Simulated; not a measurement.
# Cs2Pb2F6, PBE: a self-consistent calculation at fixed positions

Program: an electronic-structure code (development build), plane waves with its own PAW datasets. The cell is strained, with displaced atoms. It was generated, and needn't be a real material.

## Input

Lengths are in Å, energies in eV and positions fractional. Keys for the starting density, mixing and convergence are left out.

```yaml
crystal:
  lattice:
    - [3.431112, 1.932794, 5.429947]
    - [-3.444176, 1.863124, 5.463912]
    - [-0.066869, -4.119147, 5.565871]
  atoms:
    - { symbol: Cs, position: [0.258821, 0.225011, 0.249625] }
    - { symbol: Cs, position: [0.746742, 0.742899, 0.761547] }
    - { symbol: Pb, position: [0.997918, 0.977527, 0.997241] }
    - { symbol: Pb, position: [0.478199, 0.506359, 0.48207] }
    - { symbol: F, position: [0.784546, 0.695481, 0.265879] }
    - { symbol: F, position: [0.28228, 0.759486, 0.683535] }
    - { symbol: F, position: [0.66557, 0.296766, 0.782353] }
    - { symbol: F, position: [0.798758, 0.16724, 0.278167] }
    - { symbol: F, position: [0.202497, 0.27117, 0.765282] }
    - { symbol: F, position: [0.267137, 0.806849, 0.179594] }
kpoints:
  mp_grid: { grid: [3, 3, 3], shift: [0.5, 0.5, 0.5] }
magnetization:
  spin_polarized: false
scf:
  occupations: { method: fermi_dirac }
  lower_state_search: "off"
hamiltonian:
  pseudopotentials: { kind: paw }
  xc: pbe
basis:
  ecutwfc: 420
```

## Result

- Free energy: -40012.7743 eV per cell, -4001.2774 eV per atom (its zero depends on the PAW datasets)
- Energy extrapolated to zero smearing: -40012.7743 eV per cell
- Valence electrons: 88
- k-points at the start of the run: 14
- Spin: not polarised

Electrons near each atom are the smooth valence density's integral over a sphere (radii in Å: Cs 1.40, Pb 1.40, F 0.96). The spheres may overlap, only waves up to 11 Å⁻¹ are summed, and the values aren't ionic charges.

| Atom | Electrons |
|---|---|
| Cs 1 | 6.69 |
| Cs 2 | 6.68 |
| Pb 3 | 11.85 |
| Pb 4 | 11.83 |
| F 5 | 6.67 |
| F 6 | 6.68 |
| F 7 | 6.66 |
| F 8 | 6.66 |
| F 9 | 6.67 |
| F 10 | 6.69 |

Long-wave Fourier components of the smooth valence density, as the integral over the cell of the density times exp(-iG·r), in electrons:

| h k l | d, Å | Re | Im |
|---|---|---|---|
| 0 0 1 | 5.720 | 0.85 | -1.01 |
| 1 0 0 | 5.603 | -0.40 | -2.22 |
| 0 1 0 | 5.548 | 1.59 | 2.38 |
| 1 1 1 | 5.483 | -1.48 | -0.48 |
| 0 1 1 | 4.923 | 22.3 | -5.24 |
| 1 0 1 | 4.830 | 21.7 | -3.06 |
| 1 1 0 | 4.766 | 21.4 | -1.88 |
| 1 0 -1 | 3.493 | 12.2 | 3.77 |
| 1 1 2 | 3.458 | 13.6 | 0.16 |
| 1 -1 0 | 3.437 | 15.0 | -1.78 |
| 0 1 -1 | 3.433 | 12.8 | 4.29 |
| 1 2 1 | 3.359 | 12.2 | -3.93 |
| 2 1 1 | 3.353 | 12.7 | -0.54 |
| 0 1 2 | 2.999 | 11.2 | 0.67 |

This state isn't known to be the ground state.
